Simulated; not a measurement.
# Sr3Cr2O7, a composed functional: a self-consistent calculation at fixed positions

Program: an electronic-structure code (development build), plane waves with its own PAW datasets. The cell is a known structure type with other elements put in, at an estimated volume. It was generated, and needn't be a real material.

## Input

Lengths are in Å, energies in eV and positions fractional. Keys for the starting density, mixing and convergence are left out.

```yaml
crystal:
  lattice:
    - [0.0, 3.90619823, 0.0]
    - [3.90619823, 0.0, 0.0]
    - [1.95309861, 1.95309861, -10.317994]
  atoms:
    - { symbol: Sr, position: [0.5, 0.5, 0.0] }
    - { symbol: Sr, position: [0.3144, 0.3144, 0.3712] }
    - { symbol: Sr, position: [0.6856, 0.6856, 0.6288] }
    - { symbol: Cr, position: [0.0972, 0.0972, 0.8056] }
    - { symbol: Cr, position: [0.9028, 0.9028, 0.1944] }
    - { symbol: O, position: [0.0, 0.0, 0.0] }
    - { symbol: O, position: [0.1952, 0.1952, 0.6096] }
    - { symbol: O, position: [0.8048, 0.8048, 0.3904] }
    - { symbol: O, position: [0.5961, 0.0961, 0.8078] }
    - { symbol: O, position: [0.0961, 0.5961, 0.8078] }
    - { symbol: O, position: [0.4039, 0.9039, 0.1922] }
    - { symbol: O, position: [0.9039, 0.4039, 0.1922] }
kpoints:
  mp_grid: { grid: [5, 5, 2], shift: [0.5, 0.5, 0.0] }
magnetization:
  spin_polarized: false
scf:
  occupations: { method: cold, width: 0.0288 }
  lower_state_search: "off"
hamiltonian:
  pseudopotentials: { kind: paw }
  xc:
    exchange: { pbe: { weight: 1.0, kappa: 0.477, mu: 0.2012 } }
    correlation: lda
basis:
  ecutwfc: 420
```

## Result

- Free energy: -21509.2496 eV per cell, -1792.4375 eV per atom (its zero depends on the PAW datasets)
- Energy extrapolated to zero smearing: -21509.2486 eV per cell
- Valence electrons: 100
- k-points at the start of the run: 18
- Spin: not polarised

Electrons near each atom are the smooth valence density's integral over a sphere (radii in Å: Sr 1.40, Cr 1.40, O 0.95). The spheres may overlap, only waves up to 11 Å⁻¹ are summed, and the values aren't ionic charges.

| Atom | Electrons |
|---|---|
| Sr 1 | 8.03 |
| Sr 2 | 8.08 |
| Sr 3 | 8.08 |
| Cr 4 | 14.15 |
| Cr 5 | 14.15 |
| O 6 | 5.67 |
| O 7 | 5.63 |
| O 8 | 5.63 |
| O 9 | 5.70 |
| O 10 | 5.70 |
| O 11 | 5.70 |
| O 12 | 5.70 |

Long-wave Fourier components of the smooth valence density, as its integral over the cell times exp(-iG·r), in electrons:

| h k l | d, Å | Re | Im |
|---|---|---|---|
| 0 0 1 | 10.318 | 10.8 | 0.00 |
| 0 0 2 | 5.159 | -20.4 | 0.00 |
| 0 1 0 | 3.838 | 15.2 | 0.00 |
| 0 1 1 | 3.838 | 15.2 | 0.00 |
| 1 0 0 | 3.838 | 15.2 | 0.00 |
| 1 0 1 | 3.838 | 15.2 | 0.00 |
| 0 0 3 | 3.439 | -11.4 | 0.00 |
| 1 0 2 | 3.397 | -3.99 | 0.00 |
| 0 1 2 | 3.397 | -3.99 | 0.00 |
| 0 1 -1 | 3.397 | -3.99 | 0.00 |
| 1 0 -1 | 3.397 | -3.99 | 0.00 |
| 0 1 3 | 2.837 | -16.8 | 0.00 |
| 0 1 -2 | 2.837 | -16.8 | 0.00 |
| 1 0 3 | 2.837 | -16.8 | 0.00 |

This state isn't known to be the ground state.
